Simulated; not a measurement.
# NiF3, HSE06: a self-consistent calculation at fixed positions

Program: an electronic-structure code (development build), plane waves with its own PAW datasets. The cell is a known structure type with other elements put in, at an estimated volume. It was generated, and needn't be a real material.

## Input

Lengths are in Å, energies in eV and positions fractional. Keys for the starting density, mixing and convergence are left out.

```yaml
crystal:
  lattice:
    - [3.70073345, 0.0, 0.0]
    - [0.0, 3.70073345, 0.0]
    - [0.0, 0.0, 3.70073345]
  atoms:
    - { symbol: Ni, position: [0.0, 0.0, 0.0], spin: 2.0 }
    - { symbol: F, position: [0.5, 0.0, 0.0] }
    - { symbol: F, position: [0.0, 0.5, 0.0] }
    - { symbol: F, position: [0.0, 0.0, 0.5] }
kpoints:
  mp_grid: { grid: [5, 5, 5], shift: [0, 0, 0] }
magnetization:
  spin_polarized: true
scf:
  occupations: { method: fermi_dirac }
hamiltonian:
  pseudopotentials: { kind: paw }
  xc: hse06
basis:
  ecutwfc: 420
```

## Result

- Free energy: -8260.6215 eV per cell, -2065.1554 eV per atom (its zero depends on the PAW datasets)
- Energy extrapolated to zero smearing: -8260.6135 eV per cell
- Valence electrons: 39
- k-points at the start of the run: 10
- Spin: collinear
- Total spin moment of the cell: about 1.0 μB

Electrons near each atom are the smooth valence density's integral over a sphere (radii in Å: Ni 1.38, F 0.96). The spheres may overlap, only waves up to 11 Å⁻¹ are summed, and the values aren't ionic charges. The spin moments are the program's own, from other spheres that don't overlap.

| Atom | Electrons | Spin moment, μB |
|---|---|---|
| Ni 1 | 18.66 | 1.13 |
| F 2 | 6.77 | -0.07 |
| F 3 | 6.77 | -0.07 |
| F 4 | 6.77 | -0.07 |

Long-wave Fourier components of the smooth valence density, as the integral over the cell of the density times exp(-iG·r), in electrons:

| h k l | d, Å | Re | Im |
|---|---|---|---|
| 0 0 1 | 3.701 | 20.3 | 0.00 |
| 0 1 0 | 3.701 | 20.3 | 0.00 |
| 1 0 0 | 3.701 | 20.3 | 0.00 |
| 0 1 1 | 2.617 | 7.31 | 0.00 |
| 0 1 -1 | 2.617 | 7.31 | 0.00 |
| 1 0 1 | 2.617 | 7.31 | 0.00 |
| 1 0 -1 | 2.617 | 7.31 | 0.00 |
| 1 1 0 | 2.617 | 7.31 | 0.00 |
| 1 -1 0 | 2.617 | 7.31 | 0.00 |
| 1 1 1 | 2.137 | -1.84 | 0.00 |
| 1 1 -1 | 2.137 | -1.84 | 0.00 |
| 1 -1 1 | 2.137 | -1.84 | 0.00 |
| 1 -1 -1 | 2.137 | -1.84 | 0.00 |
| 0 0 2 | 1.850 | 20.7 | 0.00 |

A later search on this cell and these settings reached a state 36 meV per atom lower, so the state above isn't the ground state.
